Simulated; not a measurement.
# Sb6Bi2Ag2, PBE: a self-consistent calculation at fixed positions

Program: an electronic-structure code (development build), plane waves with its own PAW datasets. The cell is a known structure type with other elements put in, at an estimated volume. It was generated, and needn't be a real material.

## Input

Lengths are in Å, energies in eV and positions fractional. Keys for the starting density, mixing and convergence are left out.

```yaml
crystal:
  lattice:
    - [7.059802, 0.0, 0.0]
    - [-3.529901, 6.113969, 0.0]
    - [0.0, -4.075975, 6.723983]
  atoms:
    - { symbol: Sb, position: [0.5375, 0.479, 0.7815] }
    - { symbol: Sb, position: [0.3025, 0.84, 0.7815] }
    - { symbol: Sb, position: [0.9415, 0.244, 0.7815] }
    - { symbol: Sb, position: [0.4625, 0.521, 0.2185] }
    - { symbol: Sb, position: [0.6975, 0.16, 0.2185] }
    - { symbol: Sb, position: [0.0585, 0.756, 0.2185] }
    - { symbol: Bi, position: [0.3404, 0.6808, 0.0212] }
    - { symbol: Bi, position: [0.6596, 0.3192, 0.9788] }
    - { symbol: Ag, position: [0.1312, 0.2624, 0.3936] }
    - { symbol: Ag, position: [0.8688, 0.7376, 0.6064] }
kpoints:
  mp_grid: { grid: [3, 4, 3], shift: [0.0, 0.5, 0.5] }
magnetization:
  spin_polarized: false
scf:
  occupations: { method: gaussian, width: 0.187 }
  lower_state_search: "off"
hamiltonian:
  pseudopotentials: { kind: paw }
  xc: pbe
basis:
  ecutwfc: 420
```

## Result

- Free energy: -78868.5276 eV per cell, -7886.8528 eV per atom (its zero depends on the PAW datasets)
- Energy extrapolated to zero smearing: -78868.4569 eV per cell
- Valence electrons: 158
- k-points at the start of the run: 18
- Spin: not polarised

Electrons near each atom are the smooth valence density's integral over a sphere (radii in Å: Sb 1.40, Bi 1.40, Ag 1.40). The spheres may overlap, only waves up to 11 Å⁻¹ are summed, and the values aren't ionic charges.

| Atom | Electrons |
|---|---|
| Sb 1 | 13.19 |
| Sb 2 | 13.20 |
| Sb 3 | 13.19 |
| Sb 4 | 13.19 |
| Sb 5 | 13.20 |
| Sb 6 | 13.19 |
| Bi 7 | 13.42 |
| Bi 8 | 13.42 |
| Ag 9 | 17.89 |
| Ag 10 | 17.89 |

Long-wave Fourier components of the smooth valence density, as its integral over the cell times exp(-iG·r), in electrons:

| h k l | d, Å | Re | Im |
|---|---|---|---|
| 0 0 1 | 6.724 | 13.8 | 0.00 |
| 0 1 -1 | 5.851 | 0.58 | 0.00 |
| 1 0 0 | 5.851 | 0.55 | 0.00 |
| 1 -1 0 | 5.851 | 0.57 | 0.00 |
| 0 1 0 | 5.228 | -22.6 | 0.00 |
| 1 0 -1 | 5.228 | -22.6 | 0.00 |
| 1 -1 1 | 5.228 | -22.6 | 0.00 |
| 0 1 -2 | 3.890 | -35.9 | 0.00 |
| 1 0 1 | 3.890 | -35.9 | 0.00 |
| 1 -1 -1 | 3.890 | -35.9 | 0.00 |
| 1 1 -1 | 3.530 | 18.9 | 0.00 |
| 1 -2 1 | 3.530 | 18.9 | 0.00 |
| 2 -1 0 | 3.530 | 18.9 | 0.00 |
| 0 1 1 | 3.367 | -16.5 | 0.00 |

This state isn't known to be the ground state.
